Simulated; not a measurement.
# YGa4Ti, r2SCAN: a self-consistent calculation at fixed positions

Program: an electronic-structure code (development build), plane waves with its own PAW datasets. The cell is a crystal's, with a point defect. It was generated, and needn't be a real material.

## Input

Lengths are in Å, energies in eV and positions fractional. Keys for the starting density, mixing and convergence are left out.

```yaml
crystal:
  lattice:
    - [-3.349999, 3.312273, 2.723381]
    - [3.344156, -3.338699, 2.748573]
    - [3.356024, 3.344724, -2.755724]
  atoms:
    - { symbol: "Y", position: [0.993295, 0.984397, 0.003632] }
    - { symbol: Ga, position: [0.393135, 0.325186, 0.605324] }
    - { symbol: Ga, position: [0.278498, 0.687096, 0.959019] }
    - { symbol: Ga, position: [0.65539, 0.657768, 0.37314] }
    - { symbol: Ga, position: [0.718552, 0.30874, 0.043806] }
    - { symbol: Ti, position: [0.238745, 0.741246, 0.546671] }
kpoints:
  mp_grid: { grid: [4, 4, 4], shift: [0.5, 0.0, 0.0] }
magnetization:
  spin_polarized: false
scf:
  occupations: { method: fermi_dirac }
  lower_state_search: "off"
hamiltonian:
  pseudopotentials: { kind: paw }
  xc: r2scan
basis:
  ecutwfc: 500
```

## Result

- Free energy: -21526.5299 eV per cell, -3587.7550 eV per atom (its zero depends on the PAW datasets)
- Energy extrapolated to zero smearing: -21526.4617 eV per cell
- Valence electrons: 75
- k-points at the start of the run: 32
- Spin: not polarised

Electrons near each atom are the smooth valence density's integral over a sphere (radii in Å: Y 1.40, Ga 1.40, Ti 1.40). The spheres may overlap, only waves up to 11 Å⁻¹ are summed, and the values aren't ionic charges.

| Atom | Electrons |
|---|---|
| Y 1 | 8.88 |
| Ga 2 | 12.12 |
| Ga 3 | 12.19 |
| Ga 4 | 12.17 |
| Ga 5 | 12.20 |
| Ti 6 | 10.79 |

Long-wave Fourier components of the smooth valence density, as its integral over the cell times exp(-iG·r), in electrons:

| h k l | d, Å | Re | Im |
|---|---|---|---|
| 0 0 1 | 4.726 | 3.42 | 1.31 |
| 1 -1 0 | 4.718 | 0.61 | -4.93 |
| 0 1 -1 | 4.247 | 3.60 | -7.66 |
| 1 0 -1 | 4.242 | -5.03 | 8.70 |
| 0 1 0 | 4.234 | -11.9 | 9.09 |
| 1 0 0 | 4.207 | -10.4 | -6.54 |
| 1 -1 -1 | 3.350 | -15.9 | 6.71 |
| 1 -1 1 | 3.328 | -16.1 | -0.90 |
| 1 1 -1 | 2.736 | 30.3 | -3.92 |
| 1 0 -2 | 2.634 | 7.78 | -7.95 |
| 0 1 -2 | 2.630 | 16.7 | 4.57 |
| 1 -2 0 | 2.627 | 13.3 | 6.74 |
| 1 -2 1 | 2.625 | 6.07 | -5.70 |
| 2 -1 -1 | 2.621 | 24.7 | -7.30 |

This state isn't known to be the ground state.
